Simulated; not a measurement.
# Sr2Cu3SO2, r2SCAN +U: a self-consistent calculation at fixed positions

Program: an electronic-structure code (development build), plane waves with its own PAW datasets. The cell is a crystal's, with a point defect. It was generated, and needn't be a real material.

## Input

Lengths are in Å, energies in eV and positions fractional. Keys for the starting density, mixing and convergence are left out.

```yaml
crystal:
  lattice:
    - [0.017869, 3.872002, -0.091244]
    - [4.056159, 0.017869, -0.102738]
    - [2.275743, 2.156955, -9.384204]
  atoms:
    - { symbol: Sr, position: [0.565996, 0.499541, 0.83389], spin: 0.0 }
    - { symbol: Sr, position: [0.395397, 0.416887, 0.171999], spin: 0.0 }
    - { symbol: Cu, position: [0.053357, 0.963257, 0.990423], spin: 1.0 }
    - { symbol: S, position: [0.189014, 0.149987, 0.663634], spin: 0.0 }
    - { symbol: Cu, position: [0.188595, 0.74842, 0.505189], spin: 1.0 }
    - { symbol: Cu, position: [0.79024, 0.299274, 0.489129], spin: 1.0 }
    - { symbol: O, position: [0.101159, 0.519647, 0.967321], spin: 0.0 }
    - { symbol: O, position: [0.522728, 0.993064, 0.007544], spin: 0.0 }
kpoints:
  mp_grid: { grid: [5, 5, 2], shift: [0.0, 0.5, 0.5] }
magnetization:
  spin_polarized: true
scf:
  occupations: { method: fermi_dirac }
  lower_state_search: "off"
hamiltonian:
  pseudopotentials: { kind: paw }
  xc: r2scan
  hubbard:
    projectors: all-electron-ortho-atomic
    sites: [{ species: Cu, l: d, u_eff: 1.29 }]
basis:
  ecutwfc: 500
```

## Result

- Free energy: -29049.3441 eV per cell, -3631.1680 eV per atom (its zero depends on the PAW datasets)
- Energy extrapolated to zero smearing: -29049.3016 eV per cell
- Valence electrons: 95
- k-points at the start of the run: 25
- Spin: collinear
- Total spin moment of the cell: about 0.3 μB

Electrons near each atom are the smooth valence density's integral over a sphere (radii in Å: Sr 1.40, Cu 1.40, S 1.32, O 0.95). The spheres may overlap, only waves up to 11 Å⁻¹ are summed, and the values aren't ionic charges. The spin moments are the program's own, from other spheres that don't overlap.

| Atom | Electrons | Spin moment, μB |
|---|---|---|
| Sr 1 | 8.47 | 0.00 |
| Sr 2 | 8.06 | 0.00 |
| Cu 3 | 19.17 | 0.19 |
| S 4 | 5.36 | 0.00 |
| Cu 5 | 18.28 | 0.00 |
| Cu 6 | 18.31 | 0.00 |
| O 7 | 5.81 | 0.05 |
| O 8 | 5.75 | 0.04 |

Long-wave Fourier components of the smooth valence density, as its integral over the cell times exp(-iG·r), in electrons:

| h k l | d, Å | Re | Im |
|---|---|---|---|
| 0 0 1 | 9.271 | -0.94 | 6.02 |
| 0 0 2 | 4.635 | 51.4 | 1.53 |
| 0 1 1 | 4.001 | 12.2 | 5.07 |
| 0 1 0 | 3.917 | 1.41 | -0.72 |
| 1 0 1 | 3.823 | -1.65 | -4.42 |
| 1 0 0 | 3.753 | 15.4 | -11.3 |
| 0 1 2 | 3.470 | 12.6 | 3.98 |
| 1 0 2 | 3.349 | 18.4 | -2.13 |
| 0 1 -1 | 3.313 | 15.7 | 2.58 |
| 1 0 -1 | 3.213 | -1.35 | -8.84 |
| 0 0 3 | 3.090 | -13.0 | 3.47 |
| 1 1 1 | 2.808 | -9.45 | 6.93 |
| 0 1 3 | 2.807 | 23.3 | 3.02 |
| 1 -1 0 | 2.788 | -13.0 | -12.3 |

This state isn't known to be the ground state.
